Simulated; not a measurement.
# AgCd2Au, a composed functional: a self-consistent calculation at fixed positions

Program: an electronic-structure code (development build), plane waves with its own PAW datasets. The cell matches entry 2310024 of the Crystallography Open Database, at 0.978 times its volume per atom.

## Input

Lengths are in Å, energies in eV and positions fractional. Keys for the starting density, mixing and convergence are left out.

```yaml
crystal:
  lattice:
    - [0.0, 3.298152, 3.298152]
    - [3.298152, 0.0, 3.298152]
    - [3.298152, 3.298152, 0.0]
  atoms:
    - { symbol: Ag, position: [0.0, 0.0, 0.0] }
    - { symbol: Cd, position: [0.25, 0.25, 0.25] }
    - { symbol: Cd, position: [0.75, 0.75, 0.75] }
    - { symbol: Au, position: [0.5, 0.5, 0.5] }
kpoints:
  mp_grid: { grid: [3, 3, 3], shift: [0, 0, 0] }
magnetization:
  spin_polarized: false
scf:
  occupations: { method: fermi_dirac }
hamiltonian:
  pseudopotentials: { kind: paw }
  xc:
    exchange: pbe
    correlation: pbe
    exx: { coeff: 0.409, omega: 0.238 }
basis:
  ecutwfc: 420
```

## Result

The hybrid ran on the mesh above. Its free energy and density were then corrected to a 5×5×5 mesh, by adding the change that a PBE run showed between the two meshes.

- Free energy: -37271.8323 eV per cell, -9317.9581 eV per atom (its zero depends on the PAW datasets)
- Valence electrons: 78
- k-points at the start of the run: 4
- Spin: not polarised

Electrons near each atom are the smooth valence density's integral over a sphere (radii in Å: Ag 1.40, Cd 1.40, Au 1.40). The spheres may overlap, only waves up to 11 Å⁻¹ are summed, and the values aren't ionic charges.

| Atom | Electrons |
|---|---|
| Ag 1 | 18.15 |
| Cd 2 | 18.83 |
| Cd 3 | 18.83 |
| Au 4 | 17.94 |

Long-wave Fourier components of the smooth valence density, as the integral over the cell of the density times exp(-iG·r), in electrons:

| h k l | d, Å | Re | Im |
|---|---|---|---|
| 0 0 1 | 3.808 | 0.62 | 0.00 |
| 0 1 0 | 3.808 | 0.62 | 0.00 |
| 1 0 0 | 3.808 | 0.62 | 0.00 |
| 1 1 1 | 3.808 | 0.62 | 0.00 |
| 0 1 1 | 3.298 | -2.38 | 0.00 |
| 1 0 1 | 3.298 | -2.38 | 0.00 |
| 1 1 0 | 3.298 | -2.38 | 0.00 |
| 0 1 -1 | 2.332 | 40.9 | 0.00 |
| 1 0 -1 | 2.332 | 40.9 | 0.00 |
| 1 1 2 | 2.332 | 40.9 | 0.00 |
| 1 2 1 | 2.332 | 40.9 | 0.00 |
| 1 -1 0 | 2.332 | 40.9 | 0.00 |
| 2 1 1 | 2.332 | 40.9 | 0.00 |
| 0 1 2 | 1.989 | 1.35 | 0.00 |

This state isn't known to be the ground state.
